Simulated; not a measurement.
# K2RuO4, PBE with spin-orbit coupling: a self-consistent calculation at fixed positions

Program: an electronic-structure code (development build), plane waves with its own PAW datasets. The cell is a known structure type with other elements put in, then strained and with its atoms displaced. It was generated, and needn't be a real material.

## Input

Lengths are in Å, energies in eV and positions fractional. Keys for the starting density, mixing and convergence are left out.

```yaml
crystal:
  lattice:
    - [-0.009953, 3.822382, -0.007213]
    - [3.87487, -0.009953, 0.002735]
    - [1.927949, 1.918106, -6.286376]
  atoms:
    - { symbol: K, position: [0.148789, 0.170057, 0.702166] }
    - { symbol: K, position: [0.864257, 0.866116, 0.276667] }
    - { symbol: Ru, position: [0.502795, 0.472426, 0.016374], spin: 2, spin_axis: [-0.0026, 0.99999, -0.00189] }
    - { symbol: O, position: [0.467823, 0.998741, 0.989324] }
    - { symbol: O, position: [0.009168, 0.496987, 0.019306] }
    - { symbol: O, position: [0.362247, 0.307928, 0.330311] }
    - { symbol: O, position: [0.635355, 0.655762, 0.683855] }
kpoints:
  mp_grid: { grid: [5, 5, 3], shift: [0.0, 0.5, 0.0] }
magnetization:
  noncollinear: true
  spin_orbit: true
scf:
  occupations: { method: fermi_dirac }
hamiltonian:
  pseudopotentials: { kind: paw_fr }
  xc: pbe
basis:
  ecutwfc: 420
```

## Result

- Free energy: -11222.9012 eV per cell, -1603.2716 eV per atom (its zero depends on the PAW datasets)
- Energy extrapolated to zero smearing: -11222.8426 eV per cell
- Valence electrons: 58
- k-points at the start of the run: 75
- Spin: spinor wavefunctions
- Total spin moment of the cell: about (-0.1, 1.1, 0.0) μB

Electrons near each atom are the smooth valence density's integral over a sphere (radii in Å: K 1.40, Ru 1.40, O 0.95). The spheres may overlap, only waves up to 11 Å⁻¹ are summed, and the values aren't ionic charges. The spin moments are the program's own, under a smooth weight round each atom that overlaps its neighbours', so an atom can show some of a neighbour's spin and they needn't add up to the total.

| Atom | Electrons | Spin moment (x, y, z), μB |
|---|---|---|
| K 1 | 8.00 | 0.00, 0.01, 0.00 |
| K 2 | 8.02 | 0.00, 0.00, 0.00 |
| Ru 3 | 15.82 | -0.02, 0.35, 0.00 |
| O 4 | 5.70 | 0.00, 0.03, 0.00 |
| O 5 | 5.73 | 0.00, 0.02, 0.00 |
| O 6 | 5.55 | -0.01, 0.26, 0.01 |
| O 7 | 5.49 | -0.02, 0.39, 0.01 |

Long-wave Fourier components of the smooth valence density, as its integral over the cell times exp(-iG·r), in electrons:

| h k l | d, Å | Re | Im |
|---|---|---|---|
| 0 0 1 | 6.284 | 16.4 | -1.71 |
| 0 1 0 | 3.704 | -8.47 | -3.28 |
| 0 1 1 | 3.701 | -8.91 | -0.68 |
| 1 0 1 | 3.661 | -7.29 | -0.56 |
| 1 0 0 | 3.653 | -9.87 | -1.42 |
| 0 0 2 | 3.142 | 3.50 | -3.24 |
| 0 1 -1 | 2.847 | -8.83 | -0.34 |
| 0 1 2 | 2.843 | -8.84 | 1.90 |
| 1 0 2 | 2.829 | -8.78 | -2.20 |
| 1 0 -1 | 2.818 | -9.08 | 0.28 |
| 1 -1 0 | 2.728 | 17.5 | -2.33 |
| 1 1 1 | 2.714 | 17.8 | -0.19 |
| 1 -1 1 | 2.506 | -7.37 | -2.13 |
| 1 -1 -1 | 2.499 | -3.09 | -1.26 |

This state isn't known to be the ground state.
